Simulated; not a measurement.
# AlTi, a composed functional: a self-consistent calculation at fixed positions

Program: an electronic-structure code (development build), plane waves with its own PAW datasets. The cell is a crystal's, with a point defect. It was generated, and needn't be a real material.

## Input

Lengths are in Å, energies in eV and positions fractional. Keys for the starting density, mixing and convergence are left out.

```yaml
crystal:
  lattice:
    - [2.906712, -0.060725, 0.020524]
    - [-0.060725, 2.806188, 0.007154]
    - [0.029362, 0.010234, 4.140595]
  atoms:
    - { symbol: Al, position: [0.975286, 0.007163, 0.032811] }
    - { symbol: Ti, position: [0.458696, 0.457968, 0.511467] }
kpoints:
  mp_grid: { grid: [6, 6, 4], shift: [0.0, 0.0, 0.0] }
magnetization:
  spin_polarized: false
scf:
  occupations: { method: fermi_dirac, width: 0.0284 }
  lower_state_search: "off"
hamiltonian:
  pseudopotentials: { kind: paw }
  xc: { exchange: { slater: 0.63, pbe: 0.37 }, correlation: pbesol }
basis:
  ecutwfc: 420
```

## Result

- Free energy: -2974.2942 eV per cell, -1487.1471 eV per atom (its zero depends on the PAW datasets)
- Energy extrapolated to zero smearing: -2974.2913 eV per cell
- Valence electrons: 15
- k-points at the start of the run: 76
- Spin: not polarised

Electrons near each atom are the smooth valence density's integral over a sphere (radii in Å: Al 1.40, Ti 1.40). The spheres may overlap, only waves up to 11 Å⁻¹ are summed, and the values aren't ionic charges.

| Atom | Electrons |
|---|---|
| Al 1 | 2.23 |
| Ti 2 | 10.92 |

Long-wave Fourier components of the smooth valence density, as its integral over the cell times exp(-iG·r), in electrons:

| h k l | d, Å | Re | Im |
|---|---|---|---|
| 0 0 1 | 4.140 | -7.75 | 0.36 |
| 1 0 0 | 2.905 | -6.36 | -1.75 |
| 0 1 0 | 2.804 | -6.20 | -1.82 |
| 1 0 1 | 2.394 | 5.85 | 1.09 |
| 1 0 -1 | 2.362 | 5.53 | 1.90 |
| 0 1 1 | 2.328 | 5.61 | 1.08 |
| 0 1 -1 | 2.316 | 5.37 | 1.87 |
| 0 0 2 | 2.070 | 4.90 | -0.69 |
| 1 -1 0 | 2.062 | 4.83 | -0.04 |
| 1 1 0 | 1.976 | 3.93 | 2.32 |
| 1 -1 1 | 1.850 | -4.47 | 0.34 |
| 1 -1 -1 | 1.841 | -4.43 | -0.37 |
| 1 1 1 | 1.793 | -3.88 | -1.77 |
| 1 1 -1 | 1.774 | -3.50 | -2.34 |

This state isn't known to be the ground state.
